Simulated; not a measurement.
# Tl2HgPbGe4, PBE: a self-consistent calculation at fixed positions

Program: an electronic-structure code (development build), plane waves with its own PAW datasets. The cell is a known structure type with other elements put in, then strained and with its atoms displaced. It was generated, and needn't be a real material.

## Input

Lengths are in Å, energies in eV and positions fractional. Keys for the starting density, mixing and convergence are left out.

```yaml
crystal:
  lattice:
    - [-3.802847, 3.809264, 3.242454]
    - [3.804502, -3.805197, 3.239623]
    - [3.80472, 3.807069, -3.237682]
  atoms:
    - { symbol: Tl, position: [0.526453, 0.050622, 0.530378] }
    - { symbol: Tl, position: [0.047073, 0.514687, 0.500076] }
    - { symbol: Hg, position: [0.49934, 0.510304, 0.023171] }
    - { symbol: Pb, position: [0.017812, 0.995351, 0.013276] }
    - { symbol: Ge, position: [0.433632, 0.438301, 0.359136] }
    - { symbol: Ge, position: [0.568452, 0.942423, 0.997624] }
    - { symbol: Ge, position: [0.059826, 0.080899, 0.630517] }
    - { symbol: Ge, position: [0.958761, 0.592688, 0.002731] }
kpoints:
  mp_grid: { grid: [4, 4, 4], shift: [0.5, 0.5, 0.0] }
magnetization:
  spin_polarized: false
scf:
  occupations: { method: methfessel_paxton, width: 0.0418 }
  lower_state_search: "off"
hamiltonian:
  pseudopotentials: { kind: paw }
  xc: pbe
basis:
  ecutwfc: 420
```

## Result

- Free energy: -65782.4718 eV per cell, -8222.8090 eV per atom (its zero depends on the PAW datasets)
- Energy extrapolated to zero smearing: -65782.4718 eV per cell
- Valence electrons: 116
- k-points at the start of the run: 32
- Spin: not polarised

Electrons near each atom are the smooth valence density's integral over a sphere (radii in Å: Tl 1.40, Hg 1.40, Pb 1.40, Ge 1.40). The spheres may overlap, only waves up to 11 Å⁻¹ are summed, and the values aren't ionic charges.

| Atom | Electrons |
|---|---|
| Tl 1 | 11.28 |
| Tl 2 | 11.28 |
| Hg 3 | 18.83 |
| Pb 4 | 12.43 |
| Ge 5 | 12.94 |
| Ge 6 | 12.70 |
| Ge 7 | 12.70 |
| Ge 8 | 12.85 |

Long-wave Fourier components of the smooth valence density, as its integral over the cell times exp(-iG·r), in electrons:

| h k l | d, Å | Re | Im |
|---|---|---|---|
| 0 0 1 | 5.384 | 15.7 | -1.98 |
| 1 -1 0 | 5.382 | 15.1 | 1.67 |
| 1 0 0 | 4.939 | -5.24 | -3.71 |
| 0 1 0 | 4.936 | -5.65 | -0.37 |
| 0 1 -1 | 4.933 | -5.45 | 1.30 |
| 1 0 -1 | 4.933 | -4.52 | -1.73 |
| 1 -1 1 | 3.808 | 10.5 | -7.31 |
| 1 -1 -1 | 3.805 | 12.0 | 2.73 |
| 1 1 -1 | 3.241 | -4.26 | 1.46 |
| 1 0 1 | 3.017 | -5.56 | 24.4 |
| 2 -1 0 | 3.015 | -4.79 | -23.7 |
| 0 1 1 | 3.015 | -2.38 | 32.5 |
| 0 1 -2 | 3.014 | -1.64 | 26.0 |
| 1 -2 1 | 3.013 | -9.03 | 25.8 |

This state isn't known to be the ground state.
